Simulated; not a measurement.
# B2C4N2, r2SCAN: a self-consistent calculation at fixed positions

Program: an electronic-structure code (development build), plane waves with its own PAW datasets. The cell is a known structure type with other elements put in, at an estimated volume, with no exact symmetry. It was generated, and needn't be a real material.

## Input

Lengths are in Å, energies in eV and positions fractional. Keys for the starting density, mixing and convergence are left out.

```yaml
crystal:
  lattice:
    - [2.5549148, -0.00035967, -0.00142272]
    - [-0.00071236, 5.06196822, -0.00545675]
    - [-0.00201851, -0.00391049, 3.63273505]
  atoms:
    - { symbol: B, position: [0.489622, 0.001417, 0.102748] }
    - { symbol: B, position: [0.470031, 0.503306, 0.136159] }
    - { symbol: C, position: [0.98614, 0.994869, 0.862277] }
    - { symbol: C, position: [0.991119, 0.485468, 0.866357] }
    - { symbol: C, position: [0.004234, 0.246923, 0.636108] }
    - { symbol: C, position: [0.987389, 0.752441, 0.623813] }
    - { symbol: "N", position: [0.492888, 0.244667, 0.362725] }
    - { symbol: "N", position: [0.505971, 0.760609, 0.378911] }
kpoints:
  mp_grid: { grid: [7, 4, 5], shift: [0.5, 0.5, 0.0] }
magnetization:
  spin_polarized: false
scf:
  occupations: { method: gaussian, width: 0.0533 }
  lower_state_search: "off"
hamiltonian:
  pseudopotentials: { kind: paw }
  xc: r2scan
basis:
  ecutwfc: 500
```

## Result

- Free energy: -2090.0891 eV per cell, -261.2611 eV per atom (its zero depends on the PAW datasets)
- Energy extrapolated to zero smearing: -2090.0891 eV per cell
- Valence electrons: 32
- k-points at the start of the run: 70
- Spin: not polarised

Electrons near each atom are the smooth valence density's integral over a sphere (radii in Å: B 1.15, C 1.06, N 1.02). The spheres may overlap, only waves up to 11 Å⁻¹ are summed, and the values aren't ionic charges.

| Atom | Electrons |
|---|---|
| B 1 | 4.40 |
| B 2 | 4.22 |
| C 3 | 4.87 |
| C 4 | 4.68 |
| C 5 | 4.52 |
| C 6 | 4.52 |
| N 7 | 5.39 |
| N 8 | 5.45 |

Long-wave Fourier components of the smooth valence density, as the integral over the cell of the density times exp(-iG·r), in electrons:

| h k l | d, Å | Re | Im |
|---|---|---|---|
| 0 1 0 | 5.062 | 0.56 | -0.19 |
| 0 0 1 | 3.633 | -2.35 | 0.31 |
| 0 1 -1 | 2.954 | -0.11 | -0.51 |
| 0 1 1 | 2.948 | -0.15 | -0.36 |
| 1 0 0 | 2.555 | -0.23 | 0.10 |
| 0 2 0 | 2.531 | -3.00 | 0.62 |
| 1 -1 0 | 2.281 | 0.17 | 0.26 |
| 1 1 0 | 2.281 | -0.54 | 0.05 |
| 1 0 -1 | 2.091 | 2.67 | -8.37 |
| 1 0 1 | 2.089 | 2.00 | 8.32 |
| 0 2 -1 | 2.079 | 7.97 | -2.55 |
| 0 2 1 | 2.075 | 7.58 | 2.79 |
| 1 1 -1 | 1.933 | -0.03 | -0.08 |
| 1 -1 -1 | 1.932 | 0.06 | -0.10 |

This state isn't known to be the ground state.
